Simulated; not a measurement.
# C4B4Tb2, PBEsol: a self-consistent calculation at fixed positions

Program: an electronic-structure code (development build), plane waves with its own PAW datasets. The cell matches entry 1526163 of the Crystallography Open Database, at 1.001 times its volume per atom.

## Input

Lengths are in Å, energies in eV and positions fractional. Keys for the starting density, mixing and convergence are left out.

```yaml
crystal:
  lattice:
    - [5.35712413, 0.0, 0.0]
    - [0.0, 5.35712413, 0.0]
    - [0.0, 0.0, 3.59022354]
  atoms:
    - { symbol: C, position: [0.1626, 0.6626, 0.5] }
    - { symbol: C, position: [0.3374, 0.1626, 0.5] }
    - { symbol: C, position: [0.8374, 0.3374, 0.5] }
    - { symbol: C, position: [0.6626, 0.8374, 0.5] }
    - { symbol: B, position: [0.3622, 0.8622, 0.5] }
    - { symbol: B, position: [0.1378, 0.3622, 0.5] }
    - { symbol: B, position: [0.6378, 0.1378, 0.5] }
    - { symbol: B, position: [0.8622, 0.6378, 0.5] }
    - { symbol: Tb, position: [0.0, 0.0, 0.0] }
    - { symbol: Tb, position: [0.5, 0.5, 0.0] }
kpoints:
  mp_grid: { grid: [4, 4, 5], shift: [0.0, 0.0, 0.5] }
magnetization:
  spin_polarized: true
scf:
  occupations: { method: fermi_dirac, width: 0.0215 }
hamiltonian:
  pseudopotentials: { kind: paw }
  xc: pbesol
basis:
  ecutwfc: 420
```

## Result

- Free energy: -21276.5797 eV per cell, -2127.6580 eV per atom (its zero depends on the PAW datasets)
- Energy extrapolated to zero smearing: -21276.5686 eV per cell
- Valence electrons: 66
- k-points at the start of the run: 42 (the crystal's symmetry wasn't imposed)
- Spin: collinear
- Total spin moment of the cell: about 11.7 μB

Electrons near each atom are the smooth valence density's integral over a sphere (radii in Å: C 1.06, B 1.15, Tb 1.40). The spheres may overlap, only waves up to 11 Å⁻¹ are summed, and the values aren't ionic charges. The spin moments are the program's own, from other spheres that don't overlap.

| Atom | Electrons | Spin moment, μB |
|---|---|---|
| C 1 | 4.29 | 0.00 |
| C 2 | 4.29 | 0.01 |
| C 3 | 4.29 | 0.00 |
| C 4 | 4.29 | 0.01 |
| B 5 | 3.80 | -0.01 |
| B 6 | 3.80 | 0.00 |
| B 7 | 3.80 | -0.01 |
| B 8 | 3.80 | 0.00 |
| Tb 9 | 16.88 | 5.79 |
| Tb 10 | 16.88 | 5.79 |

Long-wave Fourier components of the smooth valence density, as its integral over the cell times exp(-iG·r), in electrons:

| h k l | d, Å | Re | Im |
|---|---|---|---|
| 1 1 0 | 3.788 | 20.8 | 0.00 |
| 1 -1 0 | 3.788 | 20.8 | 0.00 |
| 0 0 1 | 3.590 | 8.01 | 0.00 |
| 0 2 0 | 2.679 | 16.2 | 0.00 |
| 2 0 0 | 2.679 | 16.2 | 0.00 |
| 1 1 1 | 2.606 | 24.4 | 0.00 |
| 1 1 -1 | 2.606 | 24.4 | 0.00 |
| 1 -1 1 | 2.606 | 24.4 | 0.00 |
| 1 -1 -1 | 2.606 | 24.4 | 0.00 |
| 1 2 0 | 2.396 | -2.80 | 0.00 |
| 1 -2 0 | 2.396 | 2.81 | 0.00 |
| 2 1 0 | 2.396 | 2.80 | 0.00 |
| 2 -1 0 | 2.396 | -2.81 | 0.00 |
| 0 2 1 | 2.147 | 19.9 | 0.00 |

This state isn't known to be the ground state. An open f shell has many self-consistent states, and a run often ends in a higher one.
